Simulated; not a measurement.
# F, HSE06: a self-consistent calculation at fixed positions

Program: an electronic-structure code (development build), plane waves with its own PAW datasets. The system is an isolated atom, molecule or cluster in a periodic box.

## Input

Lengths are in Å, energies in eV and positions fractional. Keys for the starting density, mixing and convergence are left out.

```yaml
crystal:
  lattice:
    - [11.251034, 0.0, 0.0]
    - [0.0, 11.192386, 0.0]
    - [0.0, 0.0, 11.440777]
  atoms:
    - { symbol: F, position: [0.5, 0.5, 0.5], spin: 1.0 }
kpoints:
  mp_grid: { grid: [1, 1, 1], shift: [0, 0, 0] }
magnetization:
  spin_polarized: true
scf:
  occupations: { method: gaussian, width: 0.0125 }
hamiltonian:
  pseudopotentials: { kind: paw }
  xc: hse06
basis:
  ecutwfc: 420
```

## Result

- Free energy: -804.4685 eV per cell, -804.4685 eV per atom (its zero depends on the PAW datasets)
- Valence electrons: 7
- k-points at the start of the run: 1
- Spin: collinear
- Total spin moment of the cell: about 1.0 μB

Electrons near each atom are the smooth valence density's integral over a sphere (radii in Å: F 0.96). The spheres may overlap, only waves up to 11 Å⁻¹ are summed, and the values aren't ionic charges. The spin moments are the program's own, from other spheres that don't overlap.

| Atom | Electrons | Spin moment, μB |
|---|---|---|
| F 1 | 6.26 | 1.00 |

Long-wave Fourier components of the smooth valence density, as its integral over the cell times exp(-iG·r), in electrons:

| h k l | d, Å | Re | Im |
|---|---|---|---|
| 0 0 1 | 11.441 | -6.84 | 0.00 |
| 1 0 0 | 11.251 | -6.87 | 0.00 |
| 0 1 0 | 11.192 | -6.84 | 0.00 |
| 1 0 1 | 8.022 | 6.72 | 0.00 |
| 1 0 -1 | 8.022 | 6.72 | 0.00 |
| 0 1 1 | 8.001 | 6.69 | 0.00 |
| 0 1 -1 | 8.001 | 6.69 | 0.00 |
| 1 1 0 | 7.935 | 6.71 | 0.00 |
| 1 -1 0 | 7.935 | 6.71 | 0.00 |
| 1 1 1 | 6.520 | -6.57 | 0.00 |
| 1 1 -1 | 6.520 | -6.57 | 0.00 |
| 1 -1 1 | 6.520 | -6.57 | 0.00 |
| 1 -1 -1 | 6.520 | -6.57 | 0.00 |
| 0 0 2 | 5.720 | 6.41 | 0.00 |

This state isn't known to be the ground state.
